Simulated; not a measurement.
# HoH2, r2SCAN: a self-consistent calculation at fixed positions

Program: an electronic-structure code (development build), plane waves with its own PAW datasets. The cell is a known structure type with other elements put in, then strained and with its atoms displaced. It was generated, and needn't be a real material.

## Input

Lengths are in Å, energies in eV and positions fractional. Keys for the starting density, mixing and convergence are left out.

```yaml
crystal:
  lattice:
    - [0.022334, 2.572222, 2.623834]
    - [2.643255, -0.020205, 2.666373]
    - [2.647697, 2.619205, -0.024648]
  atoms:
    - { symbol: Ho, position: [0.974908, 0.03312, 0.993611] }
    - { symbol: H, position: [0.264953, 0.2748, 0.235515] }
    - { symbol: H, position: [0.708529, 0.77318, 0.753973] }
kpoints:
  mp_grid: { grid: [6, 6, 6], shift: [0.0, 0.5, 0.5] }
magnetization:
  spin_polarized: false
scf:
  occupations: { method: methfessel_paxton, width: 0.0259 }
hamiltonian:
  pseudopotentials: { kind: paw }
  xc: r2scan
basis:
  ecutwfc: 500
```

## Result

- Free energy: -11361.7630 eV per cell, -3787.2543 eV per atom (its zero depends on the PAW datasets)
- Energy extrapolated to zero smearing: -11361.7625 eV per cell
- Valence electrons: 23
- k-points at the start of the run: 108
- Spin: not polarised

Electrons near each atom are the smooth valence density's integral over a sphere (radii in Å: Ho 1.40, H 0.66). The spheres may overlap, only waves up to 11 Å⁻¹ are summed, and the values aren't ionic charges.

| Atom | Electrons |
|---|---|
| Ho 1 | 18.91 |
| H 2 | 0.70 |
| H 3 | 0.70 |

Long-wave Fourier components of the smooth valence density, as the integral over the cell of the density times exp(-iG·r), in electrons:

| h k l | d, Å | Re | Im |
|---|---|---|---|
| 0 0 1 | 3.069 | 13.8 | 0.55 |
| 0 1 0 | 3.061 | 13.4 | -2.84 |
| 1 1 1 | 3.030 | 13.8 | -0.15 |
| 1 0 0 | 2.996 | 13.1 | 2.10 |
| 1 1 0 | 2.657 | 11.0 | -0.53 |
| 0 1 1 | 2.634 | 10.8 | -1.90 |
| 1 0 1 | 2.605 | 10.6 | 2.25 |
| 0 1 -1 | 1.884 | 9.38 | -2.32 |
| 1 2 1 | 1.877 | 9.38 | -2.05 |
| 1 0 -1 | 1.864 | 9.43 | 1.05 |
| 1 1 2 | 1.862 | 9.49 | 0.26 |
| 1 -1 0 | 1.843 | 8.76 | 3.23 |
| 2 1 1 | 1.837 | 9.17 | 1.28 |
| 1 2 0 | 1.611 | 6.75 | -1.78 |

This state isn't known to be the ground state. Spin polarisation was switched off, and a magnetic state may lie much lower.
